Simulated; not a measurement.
# Cu2Bi4S8K2, a composed functional: a self-consistent calculation at fixed positions

Program: an electronic-structure code (development build), plane waves with its own PAW datasets. The cell is a slab in vacuum. It was generated, and needn't be a real material.

## Input

Lengths are in Å, energies in eV and positions fractional. Keys for the starting density, mixing and convergence are left out.

```yaml
crystal:
  lattice:
    - [7.066147, 0.0, 0.0]
    - [-0.530668, 13.756528, 0.0]
    - [0.0, 0.0, 20.33584557]
  atoms:
    - { symbol: Cu, position: [0.789158, 0.51593, 0.53276331] }
    - { symbol: Cu, position: [0.35873, 0.021532, 0.47073884] }
    - { symbol: Bi, position: [0.366469, 0.841814, 0.57286541] }
    - { symbol: Bi, position: [0.774672, 0.314771, 0.42780188] }
    - { symbol: S, position: [0.585097, 0.373875, 0.54537345] }
    - { symbol: S, position: [0.533884, 0.870138, 0.44683474] }
    - { symbol: S, position: [0.566864, 0.648622, 0.5535852] }
    - { symbol: S, position: [0.56054, 0.139204, 0.45396846] }
    - { symbol: Bi, position: [0.70681, 0.697469, 0.43572888] }
    - { symbol: Bi, position: [0.428834, 0.218563, 0.56457255] }
    - { symbol: S, position: [0.040652, 0.775387, 0.49864902] }
    - { symbol: S, position: [0.105156, 0.277781, 0.49652058] }
    - { symbol: K, position: [0.860469, 0.001546, 0.52325206] }
    - { symbol: K, position: [0.269454, 0.501217, 0.48287325] }
    - { symbol: S, position: [0.257603, 0.008926, 0.58201886] }
    - { symbol: S, position: [0.86298, 0.496527, 0.41798114] }
kpoints:
  mp_grid: { grid: [3, 2, 1], shift: [0.0, 0.0, 0.0] }
magnetization:
  spin_polarized: false
scf:
  occupations: { method: fermi_dirac }
  lower_state_search: "off"
hamiltonian:
  pseudopotentials: { kind: paw }
  xc: { exchange: r2scan, correlation: pbe }
efield:
  axis: 3
  dipole_correction: true
  amplitude: 0.219
basis:
  ecutwfc: 500
```

## Result

- Free energy: -73232.7421 eV per cell, -4577.0464 eV per atom (its zero depends on the PAW datasets)
- Energy extrapolated to zero smearing: -73232.7227 eV per cell
- Valence electrons: 164
- k-points at the start of the run: 4
- Spin: not polarised

Electrons near each atom are the smooth valence density's integral over a sphere (radii in Å: Cu 1.40, Bi 1.40, S 1.32, K 1.40). The spheres may overlap, only waves up to 11 Å⁻¹ are summed, and the values aren't ionic charges.

| Atom | Electrons |
|---|---|
| Cu 1 | 18.26 |
| Cu 2 | 18.51 |
| Bi 3 | 12.60 |
| Bi 4 | 12.56 |
| S 5 | 5.41 |
| S 6 | 5.24 |
| S 7 | 5.23 |
| S 8 | 5.40 |
| Bi 9 | 12.55 |
| Bi 10 | 12.67 |
| S 11 | 5.14 |
| S 12 | 5.18 |
| K 13 | 7.83 |
| K 14 | 7.83 |
| S 15 | 5.38 |
| S 16 | 5.33 |

Long-wave Fourier components of the smooth valence density, as its integral over the cell times exp(-iG·r), in electrons:

| h k l | d, Å | Re | Im |
|---|---|---|---|
| 0 0 1 | 20.336 | -153 | 0.48 |
| 0 1 0 | 13.757 | 0.30 | -2.34 |
| 0 1 1 | 11.394 | -1.50 | 6.95 |
| 0 1 -1 | 11.394 | 1.01 | -2.43 |
| 0 0 2 | 10.168 | 122 | -0.91 |
| 0 1 2 | 8.177 | 2.07 | -8.29 |
| 0 1 -2 | 8.177 | -1.85 | 4.21 |
| 1 0 0 | 7.061 | -31.3 | 13.7 |
| 0 2 0 | 6.878 | 11.8 | 3.02 |
| 0 0 3 | 6.779 | -81.7 | 1.22 |
| 1 0 1 | 6.670 | 41.2 | -18.0 |
| 1 0 -1 | 6.670 | 15.8 | -6.61 |
| 0 2 1 | 6.516 | -14.4 | -0.50 |
| 0 2 -1 | 6.516 | -11.7 | -3.54 |

This state isn't known to be the ground state.
